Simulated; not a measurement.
# Sn2Zr6, a composed functional: a self-consistent calculation at fixed positions

Program: an electronic-structure code (development build), plane waves with its own PAW datasets. The cell is a known structure type with other elements put in, at an estimated volume, with no exact symmetry. It was generated, and needn't be a real material.

## Input

Lengths are in Å, energies in eV and positions fractional. Keys for the starting density, mixing and convergence are left out.

```yaml
crystal:
  lattice:
    - [5.86254167, -0.03339614, -0.08074129]
    - [-0.03339614, 5.68099875, 0.02938586]
    - [-0.08074129, 0.02938586, 5.77097411]
  atoms:
    - { symbol: Sn, position: [0.051664, 0.997358, 0.086099] }
    - { symbol: Sn, position: [0.46973, 0.496111, 0.486584] }
    - { symbol: Zr, position: [0.253417, 0.004596, 0.467755] }
    - { symbol: Zr, position: [0.548671, 0.780233, 0.018039] }
    - { symbol: Zr, position: [0.758128, 0.015261, 0.475261] }
    - { symbol: Zr, position: [0.446569, 0.270748, 0.980622] }
    - { symbol: Zr, position: [0.047091, 0.485079, 0.690823] }
    - { symbol: Zr, position: [0.974603, 0.445901, 0.213814] }
kpoints:
  mp_grid: { grid: [3, 3, 3], shift: [0.0, 0.5, 0.5] }
magnetization:
  spin_polarized: false
scf:
  occupations: { method: gaussian, width: 0.0305 }
  lower_state_search: "off"
hamiltonian:
  pseudopotentials: { kind: paw }
  xc: { exchange: { rpbe: 0.35, slater: 0.65 }, correlation: pbe }
basis:
  ecutwfc: 420
```

## Result

- Free energy: -36321.0849 eV per cell, -4540.1356 eV per atom (its zero depends on the PAW datasets)
- Energy extrapolated to zero smearing: -36321.0820 eV per cell
- Valence electrons: 100
- k-points at the start of the run: 14
- Spin: not polarised

Electrons near each atom are the smooth valence density's integral over a sphere (radii in Å: Sn 1.40, Zr 1.40). The spheres may overlap, only waves up to 11 Å⁻¹ are summed, and the values aren't ionic charges.

| Atom | Electrons |
|---|---|
| Sn 1 | 12.61 |
| Sn 2 | 12.37 |
| Zr 3 | 10.22 |
| Zr 4 | 9.97 |
| Zr 5 | 10.02 |
| Zr 6 | 10.08 |
| Zr 7 | 10.04 |
| Zr 8 | 10.11 |

Long-wave Fourier components of the smooth valence density, as its integral over the cell times exp(-iG·r), in electrons:

| h k l | d, Å | Re | Im |
|---|---|---|---|
| 1 0 0 | 5.861 | 0.35 | -7.71 |
| 0 0 1 | 5.769 | -2.82 | -11.0 |
| 0 1 0 | 5.681 | 1.16 | -5.58 |
| 1 0 -1 | 4.169 | 0.14 | 4.88 |
| 1 -1 0 | 4.102 | 8.69 | 3.52 |
| 0 1 1 | 4.068 | 4.75 | -6.68 |
| 1 1 0 | 4.056 | 0.23 | -2.46 |
| 1 0 1 | 4.056 | 3.78 | -4.78 |
| 0 1 -1 | 4.027 | 5.03 | 8.55 |
| 1 -1 -1 | 3.386 | 4.63 | 0.00 |
| 1 1 -1 | 3.337 | 1.93 | 0.65 |
| 1 -1 1 | 3.302 | 1.66 | -8.10 |
| 1 1 1 | 3.299 | -12.7 | -9.98 |
| 2 0 0 | 2.930 | 21.8 | -2.17 |

This state isn't known to be the ground state.
